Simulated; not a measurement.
# V2Cl2O2, a composed functional: a self-consistent calculation at fixed positions

Program: an electronic-structure code (development build), plane waves with its own PAW datasets. The cell is strained, with displaced atoms. It was generated, and needn't be a real material.

## Input

Lengths are in Å, energies in eV and positions fractional. Keys for the starting density, mixing and convergence are left out.

```yaml
crystal:
  lattice:
    - [3.794678, -0.012559, 0.032541]
    - [-0.010964, 3.253873, 0.064632]
    - [0.068095, 0.154922, 7.905285]
  atoms:
    - { symbol: V, position: [0.006827, 0.501443, 0.094132] }
    - { symbol: V, position: [0.538717, 0.993789, 0.898871] }
    - { symbol: Cl, position: [0.997057, 0.080682, 0.292536] }
    - { symbol: Cl, position: [0.472627, 0.469705, 0.650341] }
    - { symbol: O, position: [0.013643, 0.97755, 0.96211] }
    - { symbol: O, position: [0.521536, 0.494317, 0.045123] }
kpoints:
  mp_grid: { grid: [5, 6, 3], shift: [0.5, 0.0, 0.0] }
magnetization:
  spin_polarized: false
scf:
  occupations: { method: fermi_dirac, width: 0.0349 }
  lower_state_search: "off"
hamiltonian:
  pseudopotentials: { kind: paw }
  xc:
    exchange: { pbe: { weight: 1.0, kappa: 0.808, mu: 0.1018 } }
    correlation: pbesol
basis:
  ecutwfc: 420
```

## Result

- Free energy: -8988.3720 eV per cell, -1498.0620 eV per atom (its zero depends on the PAW datasets)
- Energy extrapolated to zero smearing: -8988.3534 eV per cell
- Valence electrons: 52
- k-points at the start of the run: 46
- Spin: not polarised

Electrons near each atom are the smooth valence density's integral over a sphere (radii in Å: V 1.40, Cl 1.28, O 0.95). The spheres may overlap, only waves up to 11 Å⁻¹ are summed, and the values aren't ionic charges.

| Atom | Electrons |
|---|---|
| V 1 | 13.52 |
| V 2 | 12.75 |
| Cl 3 | 6.38 |
| Cl 4 | 6.15 |
| O 5 | 5.83 |
| O 6 | 5.79 |

Long-wave Fourier components of the smooth valence density, as its integral over the cell times exp(-iG·r), in electrons:

| h k l | d, Å | Re | Im |
|---|---|---|---|
| 0 0 1 | 7.900 | 25.2 | -0.76 |
| 0 0 2 | 3.950 | 9.78 | -2.32 |
| 1 0 0 | 3.794 | 0.39 | 1.45 |
| 1 0 1 | 3.444 | 1.25 | -13.0 |
| 1 0 -1 | 3.397 | 2.38 | 16.9 |
| 0 1 0 | 3.252 | -0.52 | -1.77 |
| 0 1 1 | 3.050 | -0.47 | 7.67 |
| 0 1 -1 | 2.966 | 2.43 | -4.48 |
| 1 0 2 | 2.760 | -2.91 | -5.24 |
| 1 0 -2 | 2.713 | 1.36 | 6.67 |
| 0 0 3 | 2.633 | 6.49 | 2.20 |
| 0 1 2 | 2.561 | -1.99 | 23.2 |
| 1 -1 0 | 2.478 | -1.82 | 1.94 |
| 0 1 -2 | 2.463 | -1.10 | -18.7 |

This state isn't known to be the ground state.
